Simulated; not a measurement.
# Sc10Te6, a composed functional: a self-consistent calculation at fixed positions

Program: an electronic-structure code (development build), plane waves with its own PAW datasets. The cell is a known structure type with other elements put in, at an estimated volume. It was generated, and needn't be a real material.

## Input

Lengths are in Å, energies in eV and positions fractional. Keys for the starting density, mixing and convergence are left out.

```yaml
crystal:
  lattice:
    - [0.0, 0.0, 5.596781]
    - [6.042659, -6.042659, 2.798391]
    - [6.042659, 6.042659, -2.798391]
  atoms:
    - { symbol: Sc, position: [0.7196, 0.8684, 0.3076] }
    - { symbol: Sc, position: [0.588, 0.6924, 0.8684] }
    - { symbol: Sc, position: [0.2804, 0.1316, 0.6924] }
    - { symbol: Sc, position: [0.412, 0.3076, 0.1316] }
    - { symbol: Sc, position: [0.0898, 0.135, 0.3146] }
    - { symbol: Sc, position: [0.2248, 0.6854, 0.135] }
    - { symbol: Sc, position: [0.9102, 0.865, 0.6854] }
    - { symbol: Sc, position: [0.7752, 0.3146, 0.865] }
    - { symbol: Sc, position: [0.75, 0.5, 0.5] }
    - { symbol: Sc, position: [0.25, 0.5, 0.5] }
    - { symbol: Te, position: [0.2231, 0.0, 0.0] }
    - { symbol: Te, position: [0.7769, 0.0, 0.0] }
    - { symbol: Te, position: [0.3445, 0.8115, 0.5005] }
    - { symbol: Te, position: [0.156, 0.4995, 0.8115] }
    - { symbol: Te, position: [0.6555, 0.1885, 0.4995] }
    - { symbol: Te, position: [0.844, 0.5005, 0.1885] }
kpoints:
  mp_grid: { grid: [4, 2, 2], shift: [0.0, 0.0, 0.0] }
magnetization:
  spin_polarized: false
scf:
  occupations: { method: fermi_dirac, width: 0.1373 }
  lower_state_search: "off"
hamiltonian:
  pseudopotentials: { kind: paw }
  xc: { exchange: pbe, correlation: pbe }
basis:
  ecutwfc: 420
```

## Result

- Free energy: -63246.3036 eV per cell, -3952.8940 eV per atom (its zero depends on the PAW datasets)
- Energy extrapolated to zero smearing: -63245.6665 eV per cell
- Valence electrons: 206
- k-points at the start of the run: 12
- Spin: not polarised

Electrons near each atom are the smooth valence density's integral over a sphere (radii in Å: Sc 1.40, Te 1.40). The spheres may overlap, only waves up to 11 Å⁻¹ are summed, and the values aren't ionic charges.

| Atom | Electrons |
|---|---|
| Sc 1 | 9.41 |
| Sc 2 | 9.41 |
| Sc 3 | 9.41 |
| Sc 4 | 9.41 |
| Sc 5 | 9.43 |
| Sc 6 | 9.43 |
| Sc 7 | 9.43 |
| Sc 8 | 9.43 |
| Sc 9 | 9.61 |
| Sc 10 | 9.61 |
| Te 11 | 14.29 |
| Te 12 | 14.29 |
| Te 13 | 14.12 |
| Te 14 | 14.12 |
| Te 15 | 14.12 |
| Te 16 | 14.12 |

Long-wave Fourier components of the smooth valence density, as its integral over the cell times exp(-iG·r), in electrons:

| h k l | d, Å | Re | Im |
|---|---|---|---|
| 0 0 1 | 8.546 | 2.70 | 0.00 |
| 0 1 0 | 8.546 | 2.70 | 0.00 |
| 0 1 1 | 6.043 | 6.78 | 0.00 |
| 0 1 -1 | 6.043 | 6.78 | 0.00 |
| 1 0 0 | 5.079 | 3.60 | 0.00 |
| 1 0 -1 | 5.079 | 3.60 | 0.00 |
| 1 1 0 | 5.079 | 3.60 | 0.00 |
| 1 1 -1 | 5.079 | 3.60 | 0.00 |
| 0 0 2 | 4.273 | 20.4 | 0.00 |
| 0 2 0 | 4.273 | 20.4 | 0.00 |
| 1 0 1 | 3.888 | 16.7 | 0.00 |
| 1 0 -2 | 3.888 | -9.89 | 0.00 |
| 1 1 1 | 3.888 | -9.89 | 0.00 |
| 1 1 -2 | 3.888 | 16.7 | 0.00 |

This state isn't known to be the ground state.
